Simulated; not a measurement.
# CeRbTe2, a composed functional: a self-consistent calculation at fixed positions

Program: an electronic-structure code (development build), plane waves with its own PAW datasets. The cell is strained, with displaced atoms. It was generated, and needn't be a real material.

## Input

Lengths are in Å, energies in eV and positions fractional. Keys for the starting density, mixing and convergence are left out.

```yaml
crystal:
  lattice:
    - [4.707804, -0.198056, -0.047852]
    - [-2.525424, 4.139436, 0.011699]
    - [-2.497952, 1.420198, 8.592735]
  atoms:
    - { symbol: Ce, position: [0.993203, 0.010037, 0.974433] }
    - { symbol: Rb, position: [0.430303, 0.468286, 0.478879] }
    - { symbol: Te, position: [0.22216, 0.667378, 0.760647] }
    - { symbol: Te, position: [0.766259, 0.267896, 0.208377] }
kpoints:
  mp_grid: { grid: [5, 5, 2], shift: [0.5, 0.0, 0.5] }
magnetization:
  spin_polarized: false
scf:
  occupations: { method: cold, width: 0.0981 }
  lower_state_search: "off"
hamiltonian:
  pseudopotentials: { kind: paw }
  xc: { exchange: rpbe, correlation: lda }
basis:
  ecutwfc: 420
```

## Result

- Free energy: -24069.7273 eV per cell, -6017.4318 eV per atom (its zero depends on the PAW datasets)
- Energy extrapolated to zero smearing: -24069.7081 eV per cell
- Valence electrons: 53
- k-points at the start of the run: 25
- Spin: not polarised

Electrons near each atom are the smooth valence density's integral over a sphere (radii in Å: Ce 1.40, Rb 1.40, Te 1.40). The spheres may overlap, only waves up to 11 Å⁻¹ are summed, and the values aren't ionic charges.

| Atom | Electrons |
|---|---|
| Ce 1 | 9.25 |
| Rb 2 | 7.50 |
| Te 3 | 14.28 |
| Te 4 | 14.24 |

Long-wave Fourier components of the smooth valence density, as its integral over the cell times exp(-iG·r), in electrons:

| h k l | d, Å | Re | Im |
|---|---|---|---|
| 0 0 1 | 8.571 | 7.24 | 1.05 |
| 0 0 2 | 4.286 | -10.2 | -0.68 |
| 1 -1 -1 | 4.168 | 1.50 | -1.06 |
| 1 -1 0 | 3.987 | -10.7 | 5.87 |
| 0 1 0 | 3.985 | -6.02 | -3.02 |
| 1 0 0 | 3.859 | 4.63 | -1.92 |
| 0 1 1 | 3.837 | -10.1 | -4.34 |
| 1 0 -1 | 3.767 | -10.2 | 2.17 |
| 1 -1 -2 | 3.549 | 30.9 | -9.00 |
| 0 1 -1 | 3.425 | 28.9 | 1.09 |
| 1 0 1 | 3.313 | 29.6 | 6.35 |
| 1 -1 1 | 3.236 | -6.07 | 0.20 |
| 0 1 2 | 3.161 | 0.61 | -0.85 |
| 1 0 -2 | 3.147 | -8.35 | -0.75 |

This state isn't known to be the ground state.
